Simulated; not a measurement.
# Re3Ti3Fe2Se2, PBE: a self-consistent calculation at fixed positions

Program: an electronic-structure code (development build), plane waves with its own PAW datasets. The cell is a stack of two films. It was generated, and needn't be a real material.

## Input

Lengths are in Å, energies in eV and positions fractional. Keys for the starting density, mixing and convergence are left out.

```yaml
crystal:
  lattice:
    - [3.432339, -0.129123, 0.068086]
    - [0.129123, -3.495509, 0.024762]
    - [0.291415, -0.105985, 14.589358]
  atoms:
    - { symbol: Re, position: [0.962658, 0.17643, 0.111158] }
    - { symbol: Re, position: [0.03686, 0.169285, 0.291513] }
    - { symbol: Re, position: [0.926204, 0.984388, 0.478641] }
    - { symbol: Ti, position: [0.469703, 0.5427, 0.032668] }
    - { symbol: Ti, position: [0.44441, 0.575373, 0.203395] }
    - { symbol: Ti, position: [0.527509, 0.582927, 0.402958] }
    - { symbol: Fe, position: [0.779156, 0.001626, 0.740381] }
    - { symbol: Fe, position: [0.233041, 0.582973, 0.757866] }
    - { symbol: Se, position: [0.252023, 0.024228, 0.849372] }
    - { symbol: Se, position: [0.784115, 0.556804, 0.608731] }
kpoints:
  mp_grid: { grid: [5, 5, 2], shift: [0.0, 0.0, 0.5] }
magnetization:
  spin_polarized: false
scf:
  occupations: { method: fermi_dirac }
  lower_state_search: "off"
hamiltonian:
  pseudopotentials: { kind: paw }
  xc: pbe
basis:
  ecutwfc: 420
```

## Result

- Free energy: -59997.5941 eV per cell, -5999.7594 eV per atom (its zero depends on the PAW datasets)
- Energy extrapolated to zero smearing: -59997.3677 eV per cell
- Valence electrons: 145
- k-points at the start of the run: 25
- Spin: not polarised

Electrons near each atom are the smooth valence density's integral over a sphere (radii in Å: Re 1.40, Ti 1.40, Fe 1.40, Se 1.40). The spheres may overlap, only waves up to 11 Å⁻¹ are summed, and the values aren't ionic charges.

| Atom | Electrons |
|---|---|
| Re 1 | 13.88 |
| Re 2 | 13.71 |
| Re 3 | 13.74 |
| Ti 4 | 11.19 |
| Ti 5 | 11.46 |
| Ti 6 | 11.28 |
| Fe 7 | 16.20 |
| Fe 8 | 16.46 |
| Se 9 | 15.54 |
| Se 10 | 15.10 |

Long-wave Fourier components of the smooth valence density, as its integral over the cell times exp(-iG·r), in electrons:

| h k l | d, Å | Re | Im |
|---|---|---|---|
| 0 0 1 | 14.580 | -4.99 | 8.33 |
| 0 0 2 | 7.290 | -23.3 | -3.91 |
| 0 0 3 | 4.860 | -11.8 | -26.8 |
| 0 0 4 | 3.645 | 10.4 | -11.5 |
| 0 1 0 | 3.488 | -1.67 | 2.38 |
| 1 0 0 | 3.423 | 9.11 | 0.83 |
| 0 1 1 | 3.402 | -11.3 | -1.02 |
| 0 1 -1 | 3.383 | 16.9 | -17.7 |
| 1 0 1 | 3.362 | -8.76 | -19.5 |
| 1 0 -1 | 3.304 | -9.00 | -24.7 |
| 0 1 2 | 3.161 | -5.29 | 21.5 |
| 1 0 2 | 3.146 | 17.8 | 8.44 |
| 0 1 -2 | 3.132 | -4.83 | -17.6 |
| 1 0 -2 | 3.053 | -26.6 | 17.3 |

This state isn't known to be the ground state.
